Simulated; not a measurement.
# Hf, r2SCAN: a self-consistent calculation at fixed positions

Program: an electronic-structure code (development build), plane waves with its own PAW datasets. The cell is a known structure type with other elements put in, then strained and with its atoms displaced. It was generated, and needn't be a real material.

## Input

Lengths are in Å, energies in eV and positions fractional. Keys for the starting density, mixing and convergence are left out.

```yaml
crystal:
  lattice:
    - [-1.926667, 1.910654, 1.915722]
    - [1.902366, -1.94447, 1.925236]
    - [1.903187, 1.920989, -1.949538]
  atoms:
    - { symbol: Hf, position: [0.990165, 0.949153, 0.04715] }
kpoints:
  mp_grid: { grid: [7, 7, 7], shift: [0.5, 0.0, 0.5] }
magnetization:
  spin_polarized: false
scf:
  occupations: { method: fermi_dirac }
  lower_state_search: "off"
hamiltonian:
  pseudopotentials: { kind: paw }
  xc: r2scan
basis:
  ecutwfc: 500
```

## Result

- Free energy: -15732.5420 eV per cell, -15732.5420 eV per atom (its zero depends on the PAW datasets)
- Energy extrapolated to zero smearing: -15732.5033 eV per cell
- Valence electrons: 26
- k-points at the start of the run: 172
- Spin: not polarised

Electrons near each atom are the smooth valence density's integral over a sphere (radii in Å: Hf 1.40). The spheres may overlap, only waves up to 11 Å⁻¹ are summed, and the values aren't ionic charges.

| Atom | Electrons |
|---|---|
| Hf 1 | 23.66 |

Long-wave Fourier components of the smooth valence density, as its integral over the cell times exp(-iG·r), in electrons:

| h k l | d, Å | Re | Im |
|---|---|---|---|
| 0 1 -1 | 2.737 | 13.2 | 9.34 |
| 1 0 -1 | 2.720 | 15.1 | 5.64 |
| 1 -1 0 | 2.717 | 15.6 | -4.10 |
| 1 0 0 | 2.688 | 15.9 | 0.98 |
| 0 1 0 | 2.686 | 15.1 | 5.01 |
| 0 0 1 | 2.683 | 15.2 | -4.65 |
| 1 1 -1 | 1.920 | 9.10 | 7.32 |
| 1 -1 1 | 1.915 | 9.90 | -6.12 |
| 1 -1 -1 | 1.903 | 11.5 | 0.45 |
| 1 1 -2 | 1.578 | 4.88 | 7.17 |
| 1 -2 1 | 1.575 | 5.56 | -6.63 |
| 0 2 -1 | 1.571 | 5.11 | 6.92 |
| 0 1 -2 | 1.569 | 5.25 | 6.79 |
| 2 -1 -1 | 1.566 | 8.52 | 0.86 |

This state isn't known to be the ground state.
